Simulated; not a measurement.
# ScGa3, r2SCAN: a self-consistent calculation at fixed positions

Program: an electronic-structure code (development build), plane waves with its own PAW datasets. The cell is a slab in vacuum. It was generated, and needn't be a real material.

## Input

Lengths are in Å, energies in eV and positions fractional. Keys for the starting density, mixing and convergence are left out.

```yaml
crystal:
  lattice:
    - [4.067201, 0.0, 0.0]
    - [0.0263, -4.053307, 0.0]
    - [0.0, 0.0, 19.1505025]
  atoms:
    - { symbol: Sc, position: [0.970544, 0.999196, 0.44598361] }
    - { symbol: Ga, position: [0.508368, 0.974714, 0.55614742] }
    - { symbol: Ga, position: [0.02046, 0.480727, 0.55155903] }
    - { symbol: Ga, position: [0.509544, 0.509458, 0.44385258] }
kpoints:
  mp_grid: { grid: [5, 5, 1], shift: [0.0, 0.5, 0.0] }
magnetization:
  spin_polarized: false
scf:
  occupations: { method: fermi_dirac }
  lower_state_search: "off"
hamiltonian:
  pseudopotentials: { kind: paw }
  xc: r2scan
efield:
  axis: 3
  dipole_correction: true
basis:
  ecutwfc: 500
```

## Result

- Free energy: -13510.7893 eV per cell, -3377.6973 eV per atom (its zero depends on the PAW datasets)
- Energy extrapolated to zero smearing: -13510.7409 eV per cell
- Valence electrons: 50
- k-points at the start of the run: 13
- Spin: not polarised

Electrons near each atom are the smooth valence density's integral over a sphere (radii in Å: Sc 1.40, Ga 1.40). The spheres may overlap, only waves up to 11 Å⁻¹ are summed, and the values aren't ionic charges.

| Atom | Electrons |
|---|---|
| Sc 1 | 9.43 |
| Ga 2 | 11.81 |
| Ga 3 | 11.84 |
| Ga 4 | 11.98 |

Long-wave Fourier components of the smooth valence density, as its integral over the cell times exp(-iG·r), in electrons:

| h k l | d, Å | Re | Im |
|---|---|---|---|
| 0 0 1 | 19.151 | -46.5 | 0.52 |
| 0 0 2 | 9.575 | 36.8 | -1.08 |
| 0 0 3 | 6.383 | -23.2 | 1.66 |
| 0 0 4 | 4.788 | 8.44 | -2.17 |
| 1 0 0 | 4.067 | -2.99 | 1.27 |
| 0 1 0 | 4.053 | -2.85 | 1.05 |
| 1 0 1 | 3.978 | 3.57 | -0.28 |
| 1 0 -1 | 3.978 | 1.71 | -2.08 |
| 0 1 1 | 3.966 | 2.76 | 0.43 |
| 0 1 -1 | 3.966 | 2.65 | -2.36 |
| 0 0 5 | 3.830 | 5.22 | 2.51 |
| 1 0 2 | 3.743 | -3.39 | -0.76 |
| 1 0 -2 | 3.743 | 0.01 | 2.60 |
| 0 1 2 | 3.733 | -2.41 | -1.75 |

This state isn't known to be the ground state.
